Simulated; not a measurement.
# Pt5AsMnO4YClBi2, r2SCAN: a self-consistent calculation at fixed positions

Program: an electronic-structure code (development build), plane waves with its own PAW datasets. The cell is a stack of two films. It was generated, and needn't be a real material.

## Input

Lengths are in Å, energies in eV and positions fractional. Keys for the starting density, mixing and convergence are left out.

```yaml
crystal:
  lattice:
    - [3.931016, 0.00218, -0.017167]
    - [0.004762, 8.570599, 0.04679]
    - [-0.036223, 0.0452, 8.291779]
  atoms:
    - { symbol: Pt, position: [0.774286, 0.67933, 0.078562] }
    - { symbol: Pt, position: [0.257072, 0.570384, 0.270257] }
    - { symbol: Pt, position: [0.788147, 0.005211, 0.240605] }
    - { symbol: Pt, position: [0.336418, 0.13811, 0.033382] }
    - { symbol: Pt, position: [0.293998, 0.224888, 0.333277] }
    - { symbol: As, position: [0.292184, 0.846891, 0.153807] }
    - { symbol: Mn, position: [0.788561, 0.356058, 0.171166] }
    - { symbol: O, position: [0.277605, 0.464115, 0.571779] }
    - { symbol: O, position: [0.729023, 0.450471, 0.807471] }
    - { symbol: O, position: [0.180868, 0.146557, 0.571736] }
    - { symbol: O, position: [0.726474, 0.139031, 0.803118] }
    - { symbol: "Y", position: [0.746201, 0.30299, 0.571379] }
    - { symbol: Cl, position: [0.724456, 0.790409, 0.576918] }
    - { symbol: Bi, position: [0.326269, 0.580461, 0.807957] }
    - { symbol: Bi, position: [0.228067, 0.025046, 0.809998] }
kpoints:
  mp_grid: { grid: [5, 2, 2], shift: [0.5, 0.5, 0.5] }
magnetization:
  spin_polarized: false
scf:
  occupations: { method: gaussian, width: 0.0268 }
  lower_state_search: "off"
hamiltonian:
  pseudopotentials: { kind: paw }
  xc: r2scan
basis:
  ecutwfc: 500
```

## Result

- Free energy: -103485.7797 eV per cell, -6899.0520 eV per atom (its zero depends on the PAW datasets)
- Energy extrapolated to zero smearing: -103485.7766 eV per cell
- Valence electrons: 192
- k-points at the start of the run: 10
- Spin: not polarised

Electrons near each atom are the smooth valence density's integral over a sphere (radii in Å: Pt 1.40, As 1.40, Mn 1.40, O 0.95, Y 1.40, Cl 1.28, Bi 1.40). The spheres may overlap, only waves up to 11 Å⁻¹ are summed, and the values aren't ionic charges.

| Atom | Electrons |
|---|---|
| Pt 1 | 17.03 |
| Pt 2 | 16.81 |
| Pt 3 | 16.94 |
| Pt 4 | 17.48 |
| Pt 5 | 17.08 |
| As 6 | 14.33 |
| Mn 7 | 14.09 |
| O 8 | 5.62 |
| O 9 | 5.72 |
| O 10 | 5.70 |
| O 11 | 5.67 |
| Y 12 | 8.96 |
| Cl 13 | 6.13 |
| Bi 14 | 12.88 |
| Bi 15 | 13.31 |

Long-wave Fourier components of the smooth valence density, as its integral over the cell times exp(-iG·r), in electrons:

| h k l | d, Å | Re | Im |
|---|---|---|---|
| 0 1 0 | 8.570 | 3.19 | -17.9 |
| 0 0 1 | 8.291 | 25.0 | -34.9 |
| 0 1 1 | 5.992 | 10.8 | 12.2 |
| 0 1 -1 | 5.927 | 6.96 | 18.9 |
| 0 2 0 | 4.285 | 3.48 | -27.3 |
| 0 0 2 | 4.146 | -33.7 | -22.0 |
| 1 0 0 | 3.931 | -10.3 | -17.6 |
| 0 2 1 | 3.824 | 12.5 | -1.66 |
| 0 2 -1 | 3.790 | -2.94 | -27.9 |
| 0 1 2 | 3.748 | 14.9 | -1.54 |
| 0 1 -2 | 3.716 | -10.1 | -2.38 |
| 1 1 0 | 3.575 | -1.42 | -4.30 |
| 1 -1 0 | 3.571 | 4.73 | -7.70 |
| 1 0 -1 | 3.564 | -5.03 | 6.76 |

This state isn't known to be the ground state.
